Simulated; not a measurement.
# Ir, PBE: a self-consistent calculation at fixed positions

Program: an electronic-structure code (development build), plane waves with its own PAW datasets. The system is an isolated atom, molecule or cluster in a periodic box.

## Input

Lengths are in Å, energies in eV and positions fractional. Keys for the starting density, mixing and convergence are left out.

```yaml
crystal:
  lattice:
    - [8.896743, 0.0, 0.0]
    - [0.0, 11.529104, 0.0]
    - [0.0, 0.0, 11.197222]
  atoms:
    - { symbol: Ir, position: [0.207447, 0.217293, 0.022262] }
kpoints:
  mp_grid: { grid: [1, 1, 1], shift: [0.0, 0.0, 0.0] }
magnetization:
  spin_polarized: false
scf:
  occupations: { method: fermi_dirac }
  lower_state_search: "off"
hamiltonian:
  pseudopotentials: { kind: paw }
  xc: pbe
basis:
  ecutwfc: 420
```

## Result

- Free energy: -11927.0857 eV per cell, -11927.0857 eV per atom (its zero depends on the PAW datasets)
- Energy extrapolated to zero smearing: -11926.7538 eV per cell
- Valence electrons: 17
- k-points at the start of the run: 1
- Spin: not polarised

Electrons near each atom are the smooth valence density's integral over a sphere (radii in Å: Ir 1.40). The spheres may overlap, only waves up to 11 Å⁻¹ are summed, and the values aren't ionic charges.

| Atom | Electrons |
|---|---|
| Ir 1 | 15.28 |

Long-wave Fourier components of the smooth valence density, as its integral over the cell times exp(-iG·r), in electrons:

| h k l | d, Å | Re | Im |
|---|---|---|---|
| 0 1 0 | 11.529 | 3.33 | -15.9 |
| 0 0 1 | 11.197 | 16.1 | -2.27 |
| 1 0 0 | 8.897 | 4.18 | -15.3 |
| 0 1 1 | 8.032 | 1.02 | -15.6 |
| 0 1 -1 | 8.032 | 5.28 | -14.7 |
| 1 1 0 | 7.043 | -13.5 | -6.93 |
| 1 -1 0 | 7.043 | 15.2 | 0.94 |
| 1 0 1 | 6.966 | 1.93 | -15.1 |
| 1 0 -1 | 6.966 | 6.01 | -13.9 |
| 1 1 1 | 5.962 | -13.8 | -4.77 |
| 1 1 -1 | 5.962 | -11.9 | -8.39 |
| 1 -1 1 | 5.962 | 14.5 | -1.14 |
| 1 -1 -1 | 5.962 | 14.3 | 2.92 |
| 0 2 0 | 5.765 | -13.2 | -5.77 |

This state isn't known to be the ground state.
